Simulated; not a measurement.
# FeNi, PBE: a self-consistent calculation at fixed positions

Program: an electronic-structure code (development build), plane waves with its own PAW datasets. The cell is a known structure type with other elements put in, at an estimated volume. It was generated, and needn't be a real material.

## Input

Lengths are in Å, energies in eV and positions fractional. Keys for the starting density, mixing and convergence are left out.

```yaml
crystal:
  lattice:
    - [2.4805136, 0.0, 0.0]
    - [-1.2402568, 2.14818779, 0.0]
    - [0.0, 0.0, 4.01843203]
  atoms:
    - { symbol: Fe, position: [0.333333333, 0.666666667, 0.25], spin: 3.32, spin_axis: [0.0, 0.0, 1.0] }
    - { symbol: Ni, position: [0.666666667, 0.333333333, 0.75], spin: 1.66, spin_axis: [0.86603, 0.0, -0.5] }
kpoints:
  mp_grid: { grid: [8, 8, 5], shift: [0.0, 0.0, 0.5] }
magnetization:
  noncollinear: true
  spin_orbit: false
scf:
  occupations: { method: fermi_dirac, width: 0.037 }
hamiltonian:
  pseudopotentials: { kind: paw }
  xc: pbe
basis:
  ecutwfc: 420
```

## Result

The moments were held by a constraint that the input above leaves out: spin_locking {"lock_directions": true}.

- Free energy: -10319.9909 eV per cell, -5159.9954 eV per atom (its zero depends on the PAW datasets)
- Energy extrapolated to zero smearing: -10319.9820 eV per cell
- Valence electrons: 34
- k-points at the start of the run: 30
- Spin: spinor wavefunctions
- Total spin moment of the cell: about (0.0, 0.0, 2.4) μB

Electrons near each atom are the smooth valence density's integral over a sphere (radii in Å: Fe 1.40, Ni 1.38). The spheres may overlap, only waves up to 11 Å⁻¹ are summed, and the values aren't ionic charges. The spin moments are the program's own, under a smooth weight round each atom that overlaps its neighbours', so an atom can show some of a neighbour's spin and they needn't add up to the total.

| Atom | Electrons | Spin moment (x, y, z), μB |
|---|---|---|
| Fe 1 | 16.12 | 0.00, 0.00, 2.37 |
| Ni 2 | 18.11 | 0.00, 0.00, 0.05 |

Long-wave Fourier components of the smooth valence density, as the integral over the cell of the density times exp(-iG·r), in electrons:

| h k l | d, Å | Re | Im |
|---|---|---|---|
| 0 0 1 | 4.018 | 0.00 | 2.14 |
| 0 1 0 | 2.148 | -9.98 | -1.85 |
| 1 0 0 | 2.148 | -9.98 | 1.85 |
| 1 -1 0 | 2.148 | -9.98 | -1.85 |
| 0 0 2 | 2.009 | -18.9 | 0.00 |
| 0 1 1 | 1.895 | 15.5 | -1.03 |
| 0 1 -1 | 1.895 | -15.5 | 1.03 |
| 1 0 1 | 1.895 | -15.5 | -1.03 |
| 1 0 -1 | 1.895 | 15.5 | 1.03 |
| 1 -1 1 | 1.895 | 15.5 | -1.03 |
| 1 -1 -1 | 1.895 | -15.5 | 1.03 |
| 0 1 2 | 1.467 | 6.67 | 1.58 |
| 0 1 -2 | 1.467 | 6.67 | 1.58 |
| 1 0 2 | 1.467 | 6.67 | -1.58 |
